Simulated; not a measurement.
# Ti2Ge2TeTb, r2SCAN: a self-consistent calculation at fixed positions

Program: an electronic-structure code (development build), plane waves with its own PAW datasets. The cell is a crystal's, with a point defect. It was generated, and needn't be a real material.

## Input

Lengths are in Å, energies in eV and positions fractional. Keys for the starting density, mixing and convergence are left out.

```yaml
crystal:
  lattice:
    - [4.172023, 0.012691, 0.013841]
    - [0.012691, 4.137104, -0.015033]
    - [0.026165, -0.028417, 8.117196]
  atoms:
    - { symbol: Ti, position: [0.830288, 0.279309, 0.99457] }
    - { symbol: Ti, position: [0.250123, 0.832472, 0.001635] }
    - { symbol: Ge, position: [0.233047, 0.196213, 0.212883] }
    - { symbol: Ge, position: [0.762849, 0.668744, 0.774841] }
    - { symbol: Te, position: [0.223681, 0.227322, 0.625074] }
    - { symbol: Tb, position: [0.73204, 0.734092, 0.357391] }
kpoints:
  mp_grid: { grid: [4, 4, 3], shift: [0.5, 0.5, 0.0] }
magnetization:
  spin_polarized: false
scf:
  occupations: { method: fermi_dirac }
  lower_state_search: standard
hamiltonian:
  pseudopotentials: { kind: paw }
  xc: r2scan
basis:
  ecutwfc: 500
```

## Result

- Free energy: -30561.2938 eV per cell, -5093.5490 eV per atom (its zero depends on the PAW datasets)
- Energy extrapolated to zero smearing: -30561.1265 eV per cell
- Valence electrons: 87
- k-points at the start of the run: 24
- Spin: not polarised

Electrons near each atom are the smooth valence density's integral over a sphere (radii in Å: Ti 1.40, Ge 1.40, Te 1.40, Tb 1.40). The spheres may overlap, only waves up to 11 Å⁻¹ are summed, and the values aren't ionic charges.

| Atom | Electrons |
|---|---|
| Ti 1 | 10.97 |
| Ti 2 | 10.95 |
| Ge 3 | 13.27 |
| Ge 4 | 12.94 |
| Te 5 | 13.99 |
| Tb 6 | 16.70 |

Long-wave Fourier components of the smooth valence density, as its integral over the cell times exp(-iG·r), in electrons:

| h k l | d, Å | Re | Im |
|---|---|---|---|
| 0 0 1 | 8.117 | 5.98 | -2.80 |
| 1 0 0 | 4.172 | 6.92 | 1.32 |
| 0 1 0 | 4.137 | 1.34 | 0.53 |
| 0 0 2 | 4.059 | -6.05 | 0.60 |
| 1 0 1 | 3.720 | 0.76 | -0.13 |
| 1 0 -1 | 3.701 | 7.71 | -4.70 |
| 0 1 -1 | 3.697 | 3.22 | 4.33 |
| 0 1 1 | 3.675 | 1.50 | -9.10 |
| 1 1 0 | 2.947 | -25.7 | -21.5 |
| 1 -1 0 | 2.929 | 25.0 | -8.50 |
| 1 0 2 | 2.919 | -25.6 | -6.65 |
| 0 1 -2 | 2.908 | 30.0 | 2.49 |
| 1 0 -2 | 2.900 | 29.9 | -1.15 |
| 0 1 2 | 2.887 | -21.7 | -8.66 |

This state isn't known to be the ground state.
